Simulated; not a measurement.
# Sb2Te4Sn, r2SCAN: a self-consistent calculation at fixed positions

Program: an electronic-structure code (development build), plane waves with its own PAW datasets. The cell is strained, with displaced atoms. It was generated, and needn't be a real material.

## Input

Lengths are in Å, energies in eV and positions fractional. Keys for the starting density, mixing and convergence are left out.

```yaml
crystal:
  lattice:
    - [4.403562, -0.002348, 0.005607]
    - [-2.203815, 3.821547, -0.005852]
    - [-2.184377, 1.263279, 14.202853]
  atoms:
    - { symbol: Sb, position: [0.451238, 0.528111, 0.287742] }
    - { symbol: Sb, position: [0.698229, 0.45171, 0.718217] }
    - { symbol: Te, position: [0.126345, 0.783443, 0.459376] }
    - { symbol: Te, position: [0.760603, 0.177122, 0.555067] }
    - { symbol: Sn, position: [0.93532, 0.946375, 0.007147] }
    - { symbol: Te, position: [0.261974, 0.736786, 0.85384] }
    - { symbol: Te, position: [0.664795, 0.158436, 0.166687] }
kpoints:
  mp_grid: { grid: [5, 5, 2], shift: [0.0, 0.0, 0.0] }
magnetization:
  spin_polarized: false
scf:
  occupations: { method: methfessel_paxton, width: 0.2169 }
  lower_state_search: "off"
hamiltonian:
  pseudopotentials: { kind: paw }
  xc: r2scan
basis:
  ecutwfc: 500
```

## Result

- Free energy: -47013.9292 eV per cell, -6716.2756 eV per atom (its zero depends on the PAW datasets)
- Energy extrapolated to zero smearing: -47013.9292 eV per cell
- Valence electrons: 108
- k-points at the start of the run: 26
- Spin: not polarised

Electrons near each atom are the smooth valence density's integral over a sphere (radii in Å: Sb 1.40, Te 1.40, Sn 1.40). The spheres may overlap, only waves up to 11 Å⁻¹ are summed, and the values aren't ionic charges.

| Atom | Electrons |
|---|---|
| Sb 1 | 12.90 |
| Sb 2 | 12.95 |
| Te 3 | 14.14 |
| Te 4 | 14.16 |
| Sn 5 | 11.97 |
| Te 6 | 14.02 |
| Te 7 | 14.02 |

Long-wave Fourier components of the smooth valence density, as the integral over the cell of the density times exp(-iG·r), in electrons:

| h k l | d, Å | Re | Im |
|---|---|---|---|
| 0 0 1 | 14.207 | -5.19 | -0.24 |
| 0 0 2 | 7.103 | 0.71 | -0.89 |
| 0 0 3 | 4.736 | -14.6 | 4.55 |
| 0 1 0 | 3.806 | 1.25 | 4.57 |
| 1 -1 -1 | 3.801 | 0.34 | 16.6 |
| 1 0 0 | 3.799 | -2.35 | 12.1 |
| 0 1 1 | 3.759 | 3.19 | -0.81 |
| 1 -1 0 | 3.759 | -18.6 | -6.38 |
| 1 0 -1 | 3.753 | 1.36 | -10.6 |
| 0 1 -1 | 3.598 | 14.3 | 8.99 |
| 1 0 1 | 3.592 | -1.00 | 6.04 |
| 1 -1 -2 | 3.590 | -3.59 | -3.83 |
| 0 0 4 | 3.552 | 14.8 | -0.11 |
| 1 -1 1 | 3.488 | 18.6 | -3.15 |

This state isn't known to be the ground state.
